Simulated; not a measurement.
# Ag2F6Rb2, RPBE: a self-consistent calculation at fixed positions

Program: an electronic-structure code (development build), plane waves with its own PAW datasets. The cell is strained, with displaced atoms. It was generated, and needn't be a real material.

## Input

Lengths are in Å, energies in eV and positions fractional. Keys for the starting density, mixing and convergence are left out.

```yaml
crystal:
  lattice:
    - [-3.295926, 3.273129, 4.251792]
    - [3.331993, -3.186023, 4.213483]
    - [3.071939, 2.962036, -4.186411]
  atoms:
    - { symbol: Ag, position: [0.512354, 0.013999, 0.521442] }
    - { symbol: Ag, position: [0.993479, 0.500176, 0.500646] }
    - { symbol: F, position: [0.752552, 0.250389, 0.496633] }
    - { symbol: F, position: [0.254713, 0.773903, 0.504826] }
    - { symbol: Rb, position: [0.253185, 0.25773, 0.008147] }
    - { symbol: Rb, position: [0.743432, 0.736911, 0.975838] }
    - { symbol: F, position: [0.725331, 0.229996, 0.951198] }
    - { symbol: F, position: [0.221885, 0.256112, 0.498589] }
    - { symbol: F, position: [0.273368, 0.782077, 0.047748] }
    - { symbol: F, position: [0.772751, 0.723171, 0.501479] }
kpoints:
  mp_grid: { grid: [4, 4, 4], shift: [0.5, 0.5, 0.0] }
magnetization:
  spin_polarized: false
scf:
  occupations: { method: cold, width: 0.0245 }
  lower_state_search: "off"
hamiltonian:
  pseudopotentials: { kind: paw }
  xc: rpbe
basis:
  ecutwfc: 420
```

## Result

- Free energy: -26609.1321 eV per cell, -2660.9132 eV per atom (its zero depends on the PAW datasets)
- Energy extrapolated to zero smearing: -26609.1320 eV per cell
- Valence electrons: 98
- k-points at the start of the run: 32
- Spin: not polarised

Electrons near each atom are the smooth valence density's integral over a sphere (radii in Å: Ag 1.40, F 0.96, Rb 1.40). The spheres may overlap, only waves up to 11 Å⁻¹ are summed, and the values aren't ionic charges.

| Atom | Electrons |
|---|---|
| Ag 1 | 18.39 |
| Ag 2 | 18.04 |
| F 3 | 6.70 |
| F 4 | 6.69 |
| Rb 5 | 7.46 |
| Rb 6 | 7.46 |
| F 7 | 6.76 |
| F 8 | 6.67 |
| F 9 | 6.69 |
| F 10 | 6.69 |

Long-wave Fourier components of the smooth valence density, as the integral over the cell of the density times exp(-iG·r), in electrons:

| h k l | d, Å | Re | Im |
|---|---|---|---|
| 0 1 0 | 5.124 | 0.78 | -1.62 |
| 1 0 -1 | 5.077 | 0.63 | 0.12 |
| 1 0 0 | 5.065 | -0.28 | 1.87 |
| 0 1 -1 | 4.963 | -0.44 | -0.46 |
| 1 -1 0 | 4.626 | -31.9 | -2.71 |
| 0 0 1 | 4.308 | -31.7 | 2.78 |
| 1 1 -1 | 4.232 | 31.1 | 2.21 |
| 1 -1 -1 | 3.196 | 24.4 | 2.74 |
| 2 0 -1 | 3.136 | -23.9 | -0.72 |
| 1 -1 1 | 3.111 | 23.9 | -0.14 |
| 0 2 -1 | 3.109 | -23.7 | 1.33 |
| 1 1 0 | 3.051 | -23.3 | -1.01 |
| 1 1 -2 | 2.988 | -22.8 | -3.60 |
| 2 -1 -1 | 2.768 | -4.18 | 0.30 |

This state isn't known to be the ground state.
